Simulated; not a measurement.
# F5NaTl2Rh, PBE: a self-consistent calculation at fixed positions

Program: an electronic-structure code (development build), plane waves with its own PAW datasets. The cell is a crystal's, with a point defect. It was generated, and needn't be a real material.

## Input

Lengths are in Å, energies in eV and positions fractional. Keys for the starting density, mixing and convergence are left out.

```yaml
crystal:
  lattice:
    - [-0.137149, 4.263613, 4.269146]
    - [4.489989, -0.152521, 4.284518]
    - [4.462533, 4.251529, -0.125065]
  atoms:
    - { symbol: F, position: [0.784196, 0.243627, 0.222801] }
    - { symbol: F, position: [0.240692, 0.736851, 0.760003] }
    - { symbol: F, position: [0.760272, 0.219483, 0.764067] }
    - { symbol: F, position: [0.296162, 0.186703, 0.797082] }
    - { symbol: F, position: [0.781327, 0.779177, 0.232713] }
    - { symbol: Na, position: [0.503634, 0.486476, 0.497263] }
    - { symbol: Tl, position: [0.26534, 0.24735, 0.276452] }
    - { symbol: Tl, position: [0.819485, 0.742515, 0.730125] }
    - { symbol: Rh, position: [0.016853, 0.986884, 0.957264] }
kpoints:
  mp_grid: { grid: [4, 4, 4], shift: [0.5, 0.0, 0.5] }
magnetization:
  spin_polarized: false
scf:
  occupations: { method: fermi_dirac }
  lower_state_search: "off"
hamiltonian:
  pseudopotentials: { kind: paw }
  xc: pbe
basis:
  ecutwfc: 420
```

## Result

- Free energy: -34819.8155 eV per cell, -3868.8684 eV per atom (its zero depends on the PAW datasets)
- Energy extrapolated to zero smearing: -34819.7489 eV per cell
- Valence electrons: 87
- k-points at the start of the run: 32
- Spin: not polarised

Electrons near each atom are the smooth valence density's integral over a sphere (radii in Å: F 0.96, Na 1.40, Tl 1.40, Rh 1.40). The spheres may overlap, only waves up to 11 Å⁻¹ are summed, and the values aren't ionic charges.

| Atom | Electrons |
|---|---|
| F 1 | 6.62 |
| F 2 | 6.67 |
| F 3 | 6.70 |
| F 4 | 6.65 |
| F 5 | 6.68 |
| Na 6 | 8.32 |
| Tl 7 | 11.07 |
| Tl 8 | 11.09 |
| Rh 9 | 16.20 |

Long-wave Fourier components of the smooth valence density, as its integral over the cell times exp(-iG·r), in electrons:

| h k l | d, Å | Re | Im |
|---|---|---|---|
| 0 1 0 | 5.160 | 10.7 | -5.68 |
| 1 0 0 | 5.128 | 11.2 | 4.43 |
| 0 0 1 | 5.118 | 7.61 | 10.1 |
| 1 1 1 | 4.924 | 5.37 | 9.11 |
| 0 1 1 | 4.541 | 7.89 | 4.58 |
| 1 1 0 | 4.337 | 9.52 | 6.65 |
| 1 0 1 | 4.330 | 20.8 | 3.82 |
| 1 -1 0 | 3.195 | 24.9 | -7.84 |
| 1 0 -1 | 3.177 | 14.3 | -4.47 |
| 0 1 -1 | 3.116 | 27.7 | -4.20 |
| 1 2 1 | 3.097 | 14.7 | 2.94 |
| 1 1 2 | 3.076 | 23.4 | -2.17 |
| 2 1 1 | 3.015 | 24.6 | -0.29 |
| 1 -1 -1 | 2.755 | -4.28 | 3.49 |

This state isn't known to be the ground state.
